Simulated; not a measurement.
# YSi2Rh2, PBE: a self-consistent calculation at fixed positions

Program: an electronic-structure code (development build), plane waves with its own PAW datasets. The cell is a known structure type with other elements put in, at an estimated volume. It was generated, and needn't be a real material.

## Input

Lengths are in Å, energies in eV and positions fractional. Keys for the starting density, mixing and convergence are left out.

```yaml
crystal:
  lattice:
    - [0.0, 4.0647463, 0.0]
    - [4.0647463, 0.0, 0.0]
    - [2.03237315, 2.03237315, -5.05591839]
  atoms:
    - { symbol: "Y", position: [0.0, 0.0, 0.0] }
    - { symbol: Si, position: [0.378, 0.378, 0.244] }
    - { symbol: Si, position: [0.622, 0.622, 0.756] }
    - { symbol: Rh, position: [0.75, 0.25, 0.5], spin: 1, spin_axis: [0.69308, 0.44398, 0.56791] }
    - { symbol: Rh, position: [0.25, 0.75, 0.5], spin: 1, spin_axis: [0.38296, -0.51718, -0.76542] }
kpoints:
  mp_grid: { grid: [5, 5, 4], shift: [0.5, 0.5, 0.0] }
magnetization:
  noncollinear: true
  spin_orbit: false
scf:
  occupations: { method: fermi_dirac, width: 0.0192 }
hamiltonian:
  pseudopotentials: { kind: paw }
  xc: pbe
basis:
  ecutwfc: 420
```

## Result

- Free energy: -17931.6743 eV per cell, -3586.3349 eV per atom (its zero depends on the PAW datasets)
- Energy extrapolated to zero smearing: -17931.6715 eV per cell
- Valence electrons: 53
- k-points at the start of the run: 33
- Spin: spinor wavefunctions, with every site's spin moment under 0.01 μB

Electrons near each atom are the smooth valence density's integral over a sphere (radii in Å: Y 1.40, Si 1.40, Rh 1.40). The spheres may overlap, only waves up to 11 Å⁻¹ are summed, and the values aren't ionic charges.

| Atom | Electrons |
|---|---|
| Y 1 | 8.84 |
| Si 2 | 3.83 |
| Si 3 | 3.83 |
| Rh 4 | 16.53 |
| Rh 5 | 16.53 |

Long-wave Fourier components of the smooth valence density, as its integral over the cell times exp(-iG·r), in electrons:

| h k l | d, Å | Re | Im |
|---|---|---|---|
| 0 0 1 | 5.056 | -20.3 | 0.00 |
| 0 1 0 | 3.771 | 4.00 | 0.00 |
| 0 1 1 | 3.771 | 3.99 | 0.00 |
| 1 0 0 | 3.771 | 4.00 | 0.00 |
| 1 0 1 | 3.771 | 3.99 | 0.00 |
| 1 1 1 | 2.874 | -13.8 | 0.00 |
| 1 -1 0 | 2.874 | -13.8 | 0.00 |
| 0 1 2 | 2.595 | 5.19 | 0.00 |
| 0 1 -1 | 2.595 | 5.20 | 0.00 |
| 1 0 2 | 2.595 | 5.19 | 0.00 |
| 1 0 -1 | 2.595 | 5.20 | 0.00 |
| 0 0 2 | 2.528 | 21.0 | 0.00 |
| 1 1 0 | 2.499 | 22.0 | 0.00 |
| 1 1 2 | 2.499 | 22.0 | 0.00 |

This state isn't known to be the ground state.
